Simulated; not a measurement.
# Cr2Cl4, a composed functional: a self-consistent calculation at fixed positions

Program: an electronic-structure code (development build), plane waves with its own PAW datasets. The cell is strained, with displaced atoms. It was generated, and needn't be a real material.

## Input

Lengths are in Å, energies in eV and positions fractional. Keys for the starting density, mixing and convergence are left out.

```yaml
crystal:
  lattice:
    - [6.399958, 0.012679, -0.005632]
    - [0.011408, 5.754854, -0.003592]
    - [-0.00296, -0.002098, 3.368077]
  atoms:
    - { symbol: Cr, position: [0.004925, 0.00171, 0.005855], spin: 3.0 }
    - { symbol: Cr, position: [0.497743, 0.496242, 0.486863], spin: -3.0 }
    - { symbol: Cl, position: [0.352746, 0.282266, 0.992896] }
    - { symbol: Cl, position: [0.63711, 0.725847, 0.999079] }
    - { symbol: Cl, position: [0.865786, 0.225602, 0.514011] }
    - { symbol: Cl, position: [0.145862, 0.765801, 0.498052] }
kpoints:
  mp_grid: { grid: [3, 3, 5], shift: [0, 0, 0] }
magnetization:
  spin_polarized: true
scf:
  occupations: { method: fermi_dirac }
hamiltonian:
  pseudopotentials: { kind: paw }
  xc:
    exchange: pbe
    correlation: pbe
    exx: [{ coeff: 0.248, omega: 0.488 }, { coeff: 0.076 }]
basis:
  ecutwfc: 420
```

## Result

- Free energy: -11082.0157 eV per cell, -1847.0026 eV per atom (its zero depends on the PAW datasets)
- Energy extrapolated to zero smearing: -11082.0157 eV per cell
- Valence electrons: 56
- k-points at the start of the run: 23
- Spin: collinear
- Total spin moment of the cell: about 0.0 μB

Electrons near each atom are the smooth valence density's integral over a sphere (radii in Å: Cr 1.40, Cl 1.28). The spheres may overlap, only waves up to 11 Å⁻¹ are summed, and the values aren't ionic charges. The spin moments are the program's own, from other spheres that don't overlap.

| Atom | Electrons | Spin moment, μB |
|---|---|---|
| Cr 1 | 13.27 | 3.31 |
| Cr 2 | 13.33 | -3.30 |
| Cl 3 | 6.38 | 0.01 |
| Cl 4 | 6.35 | 0.02 |
| Cl 5 | 6.37 | -0.02 |
| Cl 6 | 6.35 | -0.02 |

Long-wave Fourier components of the smooth valence density, as the integral over the cell of the density times exp(-iG·r), in electrons:

| h k l | d, Å | Re | Im |
|---|---|---|---|
| 1 0 0 | 6.400 | 0.12 | -1.08 |
| 0 1 0 | 5.755 | -0.59 | -0.31 |
| 1 1 0 | 4.288 | 24.1 | -0.17 |
| 1 -1 0 | 4.271 | 24.1 | 0.61 |
| 0 0 1 | 3.368 | 0.04 | -0.69 |
| 2 0 0 | 3.200 | 16.5 | -0.31 |
| 1 0 -1 | 2.983 | 9.94 | -0.63 |
| 1 0 1 | 2.978 | 9.59 | 0.39 |
| 0 1 -1 | 2.908 | 15.8 | -0.32 |
| 0 1 1 | 2.905 | 16.7 | 0.55 |
| 0 2 0 | 2.877 | 5.77 | 0.19 |
| 2 1 0 | 2.801 | 12.3 | -1.16 |
| 2 -1 0 | 2.792 | -12.0 | -0.37 |
| 1 1 -1 | 2.651 | -8.74 | 0.27 |

This state isn't known to be the ground state.
